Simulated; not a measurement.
# Se6Tl4Sn2, a composed functional: a self-consistent calculation at fixed positions

Program: an electronic-structure code (development build), plane waves with its own PAW datasets. The cell is a crystal's, with a point defect. It was generated, and needn't be a real material.

## Input

Lengths are in Å, energies in eV and positions fractional. Keys for the starting density, mixing and convergence are left out.

```yaml
crystal:
  lattice:
    - [0.035368, 3.937204, 0.004287]
    - [11.787129, -1.862346, 0.06049]
    - [0.492921, -0.003435, -7.528874]
  atoms:
    - { symbol: Se, position: [0.110868, 0.174908, 0.977393] }
    - { symbol: Se, position: [0.905751, 0.833996, 0.010582] }
    - { symbol: Tl, position: [0.510093, 0.010896, 0.741675] }
    - { symbol: Tl, position: [0.528366, 0.991827, 0.252171] }
    - { symbol: Tl, position: [0.333298, 0.684503, 0.803658] }
    - { symbol: Se, position: [0.701739, 0.319257, 0.217279] }
    - { symbol: Sn, position: [0.167101, 0.297428, 0.719838] }
    - { symbol: Sn, position: [0.854158, 0.69959, 0.288271] }
    - { symbol: Se, position: [0.097427, 0.180227, 0.44371] }
    - { symbol: Tl, position: [0.944806, 0.810878, 0.526318] }
    - { symbol: Se, position: [0.733769, 0.435307, 0.690357] }
    - { symbol: Se, position: [0.290886, 0.582579, 0.259338] }
kpoints:
  mp_grid: { grid: [5, 2, 3], shift: [0.0, 0.0, 0.5] }
magnetization:
  spin_polarized: false
scf:
  occupations: { method: cold, width: 0.0691 }
  lower_state_search: "off"
hamiltonian:
  pseudopotentials: { kind: paw }
  xc: { exchange: b88, correlation: pbe }
total_charge: 2
basis:
  ecutwfc: 420
```

## Result

- Free energy: -90931.2950 eV per cell, -7577.6079 eV per atom (its zero depends on the PAW datasets)
- Energy extrapolated to zero smearing: -90931.2952 eV per cell
- Valence electrons: 174
- k-points at the start of the run: 16
- Spin: not polarised

Electrons near each atom are the smooth valence density's integral over a sphere (radii in Å: Se 1.40, Tl 1.40, Sn 1.40). The spheres may overlap, only waves up to 11 Å⁻¹ are summed, and the values aren't ionic charges.

| Atom | Electrons |
|---|---|
| Se 1 | 14.88 |
| Se 2 | 14.88 |
| Tl 3 | 11.09 |
| Tl 4 | 11.10 |
| Tl 5 | 11.13 |
| Se 6 | 14.42 |
| Sn 7 | 12.36 |
| Sn 8 | 12.69 |
| Se 9 | 14.72 |
| Tl 10 | 11.45 |
| Se 11 | 14.90 |
| Se 12 | 15.04 |

Long-wave Fourier components of the smooth valence density, as its integral over the cell times exp(-iG·r), in electrons:

| h k l | d, Å | Re | Im |
|---|---|---|---|
| 0 1 0 | 11.782 | 3.37 | -4.53 |
| 0 0 1 | 7.531 | -1.20 | -6.73 |
| 0 1 1 | 6.526 | 18.2 | 5.01 |
| 0 1 -1 | 6.179 | -2.45 | 2.61 |
| 0 2 0 | 5.891 | -29.5 | -2.19 |
| 0 2 1 | 4.782 | -20.3 | 6.09 |
| 0 2 -1 | 4.511 | 11.7 | -3.50 |
| 0 3 0 | 3.927 | 3.31 | 2.74 |
| 1 0 0 | 3.894 | 19.4 | 0.88 |
| 1 -1 0 | 3.872 | 13.0 | -1.13 |
| 0 0 2 | 3.766 | -31.6 | 0.82 |
| 0 1 2 | 3.651 | 26.2 | 9.41 |
| 0 3 1 | 3.571 | 18.4 | -0.20 |
| 1 1 0 | 3.545 | -4.75 | -4.60 |

This state isn't known to be the ground state.
